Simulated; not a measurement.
# TeFeO3, r2SCANh: a self-consistent calculation at fixed positions

Program: an electronic-structure code (development build), plane waves with its own PAW datasets. The cell is a known structure type with other elements put in, at an estimated volume. It was generated, and needn't be a real material.

## Input

Lengths are in Å, energies in eV and positions fractional. Keys for the starting density, mixing and convergence are left out.

```yaml
crystal:
  lattice:
    - [3.87345844, 0.0, 0.0]
    - [0.01041437, 3.87344844, 0.0]
    - [0.01041437, 0.01038537, 3.87342944]
  atoms:
    - { symbol: Te, position: [0.0, 0.0, 0.0], spin: 0.0 }
    - { symbol: Fe, position: [0.4864, 0.4864, 0.4864], spin: 2.8 }
    - { symbol: O, position: [0.5093, 0.5093, 0.0181], spin: 0.0 }
    - { symbol: O, position: [0.0181, 0.5093, 0.5093], spin: 0.0 }
    - { symbol: O, position: [0.5093, 0.0181, 0.5093], spin: 0.0 }
  symmetry: { detect: false, time_reversal: true }
kpoints:
  mp_grid: { grid: [3, 3, 3], shift: [0, 0, 0] }
magnetization:
  spin_polarized: true
scf:
  occupations: { method: fermi_dirac }
hamiltonian:
  pseudopotentials: { kind: paw }
  xc: r2scanh
basis:
  ecutwfc: 500
```

## Result

The hybrid ran on the mesh above. Its free energy and density were then corrected to a 5×5×5 mesh, by adding the change that an r2SCAN run showed between the two meshes.

- Free energy: -13179.4662 eV per cell, -2635.8932 eV per atom (its zero depends on the PAW datasets)
- Valence electrons: 50
- k-points at the start of the run: 14
- Spin: collinear
- Total spin moment of the cell: about 5.4 μB

Electrons near each atom are the smooth valence density's integral over a sphere (radii in Å: Te 1.40, Fe 1.40, O 0.95). The spheres may overlap, only waves up to 11 Å⁻¹ are summed, and the values aren't ionic charges. The spin moments are the program's own, from other spheres that don't overlap.

| Atom | Electrons | Spin moment, μB |
|---|---|---|
| Te 1 | 13.55 | -0.65 |
| Fe 2 | 16.63 | 3.60 |
| O 3 | 5.70 | 0.05 |
| O 4 | 5.72 | 0.19 |
| O 5 | 5.70 | 0.05 |

Long-wave Fourier components of the smooth valence density, as its integral over the cell times exp(-iG·r), in electrons:

| h k l | d, Å | Re | Im |
|---|---|---|---|
| 0 1 0 | 3.873 | -6.54 | -1.06 |
| 1 0 0 | 3.873 | -6.50 | -1.06 |
| 0 0 1 | 3.873 | -6.54 | -1.06 |
| 1 1 0 | 2.743 | 14.8 | 2.77 |
| 0 1 1 | 2.743 | 14.8 | 2.77 |
| 1 0 1 | 2.743 | 14.8 | 2.77 |
| 1 -1 0 | 2.735 | 14.8 | 0.00 |
| 0 1 -1 | 2.735 | 14.8 | 0.00 |
| 1 0 -1 | 2.735 | 14.8 | 0.00 |
| 1 1 1 | 2.242 | 8.26 | -4.78 |
| 1 -1 1 | 2.234 | 8.19 | -1.60 |
| 1 1 -1 | 2.234 | 8.19 | -1.60 |
| 1 -1 -1 | 2.234 | 8.18 | 1.60 |
| 0 2 0 | 1.937 | 22.3 | 0.04 |

This state isn't known to be the ground state. A hybrid can settle in a wrong state on a partly filled d or f shell, so these values are doubtful.
